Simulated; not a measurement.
# Mg2Se2, r2SCAN: a self-consistent calculation at fixed positions

Program: an electronic-structure code (development build), plane waves with its own PAW datasets. The cell is a known structure type with other elements put in, then strained and with its atoms displaced. It was generated, and needn't be a real material.

## Input

Lengths are in Å, energies in eV and positions fractional. Keys for the starting density, mixing and convergence are left out.

```yaml
crystal:
  lattice:
    - [2.116619, 3.723053, -0.028148]
    - [-2.155796, 3.745672, 0.041887]
    - [-0.113575, 0.012863, 7.152321]
  atoms:
    - { symbol: Mg, position: [0.347212, 0.296746, 0.012639] }
    - { symbol: Mg, position: [0.736108, 0.653138, 0.510356] }
    - { symbol: Se, position: [0.294503, 0.37295, 0.369535] }
    - { symbol: Se, position: [0.638293, 0.639806, 0.870787] }
kpoints:
  mp_grid: { grid: [5, 5, 3], shift: [0.5, 0.0, 0.5] }
magnetization:
  spin_polarized: false
scf:
  occupations: { method: fermi_dirac }
  lower_state_search: "off"
hamiltonian:
  pseudopotentials: { kind: paw }
  xc: r2scan
basis:
  ecutwfc: 500
```

## Result

- Free energy: -14814.3882 eV per cell, -3703.5971 eV per atom (its zero depends on the PAW datasets)
- Energy extrapolated to zero smearing: -14814.3882 eV per cell
- Valence electrons: 52
- k-points at the start of the run: 38
- Spin: not polarised

Electrons near each atom are the smooth valence density's integral over a sphere (radii in Å: Mg 1.40, Se 1.40). The spheres may overlap, only waves up to 11 Å⁻¹ are summed, and the values aren't ionic charges.

| Atom | Electrons |
|---|---|
| Mg 1 | 8.85 |
| Mg 2 | 8.92 |
| Se 3 | 15.18 |
| Se 4 | 15.14 |

Long-wave Fourier components of the smooth valence density, as its integral over the cell times exp(-iG·r), in electrons:

| h k l | d, Å | Re | Im |
|---|---|---|---|
| 0 0 1 | 7.149 | 0.08 | -0.21 |
| 1 1 0 | 3.734 | -19.0 | -0.35 |
| 0 1 0 | 3.724 | -23.2 | -0.38 |
| 1 0 0 | 3.691 | -16.4 | -1.15 |
| 0 0 2 | 3.575 | 13.4 | 22.2 |
| 0 1 1 | 3.344 | -11.1 | -0.61 |
| 1 0 -1 | 3.315 | 9.06 | 3.40 |
| 1 1 1 | 3.314 | 20.1 | -1.64 |
| 1 1 -1 | 3.305 | -12.8 | -7.11 |
| 0 1 -1 | 3.263 | 15.9 | -1.59 |
| 1 0 1 | 3.245 | -21.9 | -2.35 |
| 0 1 2 | 2.618 | -5.73 | -13.2 |
| 1 0 -2 | 2.602 | -5.73 | 9.73 |
| 1 1 2 | 2.587 | -7.29 | -4.38 |

This state isn't known to be the ground state.
